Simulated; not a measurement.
# As2Cu6SeS7, PBE: a self-consistent calculation at fixed positions

Program: an electronic-structure code (development build), plane waves with its own PAW datasets. The cell is a crystal's, with a point defect. It was generated, and needn't be a real material.

## Input

Lengths are in Å, energies in eV and positions fractional. Keys for the starting density, mixing and convergence are left out.

```yaml
crystal:
  lattice:
    - [6.67134, -0.042653, 0.001145]
    - [-0.049058, 7.583883, 0.160286]
    - [0.001096, 0.13332, 6.376549]
  atoms:
    - { symbol: As, position: [0.813308, 0.998132, 0.997649] }
    - { symbol: As, position: [0.177757, 0.495339, 0.498539] }
    - { symbol: Cu, position: [0.160405, 0.004311, 0.491396] }
    - { symbol: Cu, position: [0.82548, 0.505025, 0.002346] }
    - { symbol: Cu, position: [0.334315, 0.239005, 0.990478] }
    - { symbol: Cu, position: [0.65917, 0.246531, 0.494369] }
    - { symbol: Cu, position: [0.659552, 0.749114, 0.48909] }
    - { symbol: Cu, position: [0.328223, 0.757154, 0.986976] }
    - { symbol: Se, position: [0.83386, 0.002696, 0.359569] }
    - { symbol: S, position: [0.169918, 0.500825, 0.868976] }
    - { symbol: S, position: [0.141081, 0.004933, 0.884457] }
    - { symbol: S, position: [0.854851, 0.495441, 0.371161] }
    - { symbol: S, position: [0.329107, 0.256872, 0.368653] }
    - { symbol: S, position: [0.673488, 0.245703, 0.869176] }
    - { symbol: S, position: [0.671719, 0.751657, 0.868725] }
    - { symbol: S, position: [0.332018, 0.744836, 0.371393] }
kpoints:
  mp_grid: { grid: [3, 3, 3], shift: [0.5, 0.5, 0.5] }
magnetization:
  spin_polarized: false
scf:
  occupations: { method: fermi_dirac }
  lower_state_search: "off"
hamiltonian:
  pseudopotentials: { kind: paw }
  xc: pbe
basis:
  ecutwfc: 420
```

## Result

- Free energy: -61249.1826 eV per cell, -3828.0739 eV per atom (its zero depends on the PAW datasets)
- Energy extrapolated to zero smearing: -61249.1414 eV per cell
- Valence electrons: 202
- k-points at the start of the run: 14
- Spin: not polarised

Electrons near each atom are the smooth valence density's integral over a sphere (radii in Å: As 1.40, Cu 1.40, Se 1.40, S 1.32). The spheres may overlap, only waves up to 11 Å⁻¹ are summed, and the values aren't ionic charges.

| Atom | Electrons |
|---|---|
| As 1 | 14.31 |
| As 2 | 14.18 |
| Cu 3 | 18.53 |
| Cu 4 | 18.54 |
| Cu 5 | 18.54 |
| Cu 6 | 18.58 |
| Cu 7 | 18.56 |
| Cu 8 | 18.50 |
| Se 9 | 15.25 |
| S 10 | 5.33 |
| S 11 | 5.39 |
| S 12 | 5.37 |
| S 13 | 5.40 |
| S 14 | 5.40 |
| S 15 | 5.40 |
| S 16 | 5.39 |

Long-wave Fourier components of the smooth valence density, as its integral over the cell times exp(-iG·r), in electrons:

| h k l | d, Å | Re | Im |
|---|---|---|---|
| 0 1 0 | 7.578 | 11.8 | -0.66 |
| 1 0 0 | 6.671 | -1.37 | 8.36 |
| 0 0 1 | 6.372 | -5.58 | -8.26 |
| 1 -1 0 | 5.040 | 5.30 | 0.90 |
| 0 1 1 | 4.981 | -12.4 | -5.90 |
| 1 1 0 | 4.976 | 3.65 | 1.05 |
| 0 1 -1 | 4.779 | -12.3 | 9.06 |
| 1 0 1 | 4.610 | 5.43 | -15.1 |
| 1 0 -1 | 4.606 | -10.9 | -6.12 |
| 1 -1 -1 | 4.007 | -14.6 | -4.30 |
| 1 1 1 | 3.976 | -4.34 | -8.79 |
| 1 -1 1 | 3.901 | -4.17 | -12.5 |
| 1 1 -1 | 3.869 | -13.8 | -2.99 |
| 0 2 0 | 3.789 | -0.54 | -3.10 |

This state isn't known to be the ground state.
